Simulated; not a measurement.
# Ni4N4, PBE: a self-consistent calculation at fixed positions

Program: an electronic-structure code (development build), plane waves with its own PAW datasets. The cell is a known structure type with other elements put in, at an estimated volume. It was generated, and needn't be a real material.

## Input

Lengths are in Å, energies in eV and positions fractional. Keys for the starting density, mixing and convergence are left out.

```yaml
crystal:
  lattice:
    - [0.0, 5.28440297, 0.0]
    - [3.05095347, 0.0, 0.0]
    - [0.0, 0.0, 4.2493607]
  atoms:
    - { symbol: Ni, position: [0.0, 0.0, 0.0] }
    - { symbol: Ni, position: [0.5, 0.5, 0.0] }
    - { symbol: Ni, position: [0.0, 0.0, 0.5] }
    - { symbol: Ni, position: [0.5, 0.5, 0.5] }
    - { symbol: "N", position: [0.33335, 0.99995, 0.25] }
    - { symbol: "N", position: [0.83335, 0.49995, 0.25] }
    - { symbol: "N", position: [0.16665, 0.49995, 0.75] }
    - { symbol: "N", position: [0.66665, 0.99995, 0.75] }
kpoints:
  mp_grid: { grid: [4, 6, 4], shift: [0.0, 0.0, 0.5] }
magnetization:
  spin_polarized: true
  magnetic_field: -126.4
scf:
  occupations: { method: fermi_dirac }
hamiltonian:
  pseudopotentials: { kind: paw }
  xc: pbe
basis:
  ecutwfc: 420
```

## Result

- Free energy: -24888.4746 eV per cell, -3111.0593 eV per atom (its zero depends on the PAW datasets)
- Energy extrapolated to zero smearing: -24888.3756 eV per cell
- Valence electrons: 92
- k-points at the start of the run: 24
- Spin: collinear
- Total spin moment of the cell: about -0.1 μB

Electrons near each atom are the smooth valence density's integral over a sphere (radii in Å: Ni 1.38, N 1.02). The spheres may overlap, only waves up to 11 Å⁻¹ are summed, and the values aren't ionic charges. The spin moments are the program's own, from other spheres that don't overlap.

| Atom | Electrons | Spin moment, μB |
|---|---|---|
| Ni 1 | 18.66 | -0.03 |
| Ni 2 | 18.66 | -0.03 |
| Ni 3 | 18.66 | -0.03 |
| Ni 4 | 18.66 | -0.03 |
| N 5 | 4.74 | -0.01 |
| N 6 | 4.74 | -0.01 |
| N 7 | 4.74 | -0.01 |
| N 8 | 4.74 | -0.01 |

Long-wave Fourier components of the smooth valence density, as its integral over the cell times exp(-iG·r), in electrons:

| h k l | d, Å | Re | Im |
|---|---|---|---|
| 1 1 0 | 2.642 | 44.8 | 0.00 |
| 1 -1 0 | 2.642 | 44.8 | 0.00 |
| 2 0 0 | 2.642 | 44.8 | 0.00 |
| 1 1 1 | 2.244 | -8.37 | 0.00 |
| 1 1 -1 | 2.244 | 8.37 | 0.00 |
| 1 -1 1 | 2.244 | -8.37 | 0.00 |
| 1 -1 -1 | 2.244 | 8.37 | 0.00 |
| 2 0 1 | 2.244 | 8.37 | 0.00 |
| 2 0 -1 | 2.244 | -8.37 | 0.00 |
| 0 0 2 | 2.125 | 34.9 | 0.00 |
| 1 1 2 | 1.656 | 37.6 | 0.00 |
| 1 1 -2 | 1.656 | 37.6 | 0.00 |
| 1 -1 2 | 1.656 | 37.6 | 0.00 |
| 1 -1 -2 | 1.656 | 37.6 | 0.00 |

This state isn't known to be the ground state.
